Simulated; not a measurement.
# F2Ba2O2Pd, r2SCAN: a self-consistent calculation at fixed positions

Program: an electronic-structure code (development build), plane waves with its own PAW datasets. The cell is strained, with displaced atoms. It was generated, and needn't be a real material.

## Input

Lengths are in Å, energies in eV and positions fractional. Keys for the starting density, mixing and convergence are left out.

```yaml
crystal:
  lattice:
    - [-0.029964, 4.01185, -0.063612]
    - [4.118593, -0.029964, -0.008306]
    - [2.058406, 2.098857, -6.931668]
  atoms:
    - { symbol: F, position: [0.723154, 0.252408, 0.49425] }
    - { symbol: F, position: [0.284673, 0.77693, 0.506549] }
    - { symbol: Ba, position: [0.363797, 0.390871, 0.269789] }
    - { symbol: Ba, position: [0.615508, 0.658749, 0.724581] }
    - { symbol: O, position: [0.555518, 0.035126, 0.990766] }
    - { symbol: O, position: [0.968661, 0.412527, 0.02237] }
    - { symbol: Pd, position: [0.027518, 0.982307, 0.995238] }
kpoints:
  mp_grid: { grid: [5, 5, 3], shift: [0.5, 0.5, 0.5] }
magnetization:
  spin_polarized: false
scf:
  occupations: { method: fermi_dirac }
  lower_state_search: "off"
hamiltonian:
  pseudopotentials: { kind: paw }
  xc: r2scan
basis:
  ecutwfc: 500
```

## Result

- Free energy: -21678.6515 eV per cell, -3096.9502 eV per atom (its zero depends on the PAW datasets)
- Energy extrapolated to zero smearing: -21678.6399 eV per cell
- Valence electrons: 64
- k-points at the start of the run: 38
- Spin: not polarised

Electrons near each atom are the smooth valence density's integral over a sphere (radii in Å: F 0.96, Ba 1.40, O 0.95, Pd 1.40). The spheres may overlap, only waves up to 11 Å⁻¹ are summed, and the values aren't ionic charges.

| Atom | Electrons |
|---|---|
| F 1 | 6.77 |
| F 2 | 6.77 |
| Ba 3 | 7.45 |
| Ba 4 | 7.45 |
| O 5 | 5.71 |
| O 6 | 5.73 |
| Pd 7 | 17.75 |

Long-wave Fourier components of the smooth valence density, as the integral over the cell of the density times exp(-iG·r), in electrons:

| h k l | d, Å | Re | Im |
|---|---|---|---|
| 0 0 1 | 6.893 | 12.1 | 0.00 |
| 0 1 1 | 3.951 | 5.85 | 0.14 |
| 0 1 0 | 3.941 | 8.34 | -1.35 |
| 1 0 1 | 3.883 | 10.3 | -0.77 |
| 1 0 0 | 3.818 | 4.07 | 0.03 |
| 0 0 2 | 3.446 | 25.7 | -0.37 |
| 0 1 2 | 3.074 | 19.5 | -0.57 |
| 1 0 2 | 3.070 | 15.0 | 0.05 |
| 0 1 -1 | 3.060 | 18.0 | -4.24 |
| 1 0 -1 | 2.975 | 18.5 | 1.18 |
| 1 -1 0 | 2.895 | -2.23 | -0.43 |
| 1 1 1 | 2.852 | -0.27 | 0.07 |
| 1 -1 1 | 2.688 | 11.7 | 0.00 |
| 1 1 2 | 2.659 | 11.5 | -1.16 |

This state isn't known to be the ground state.
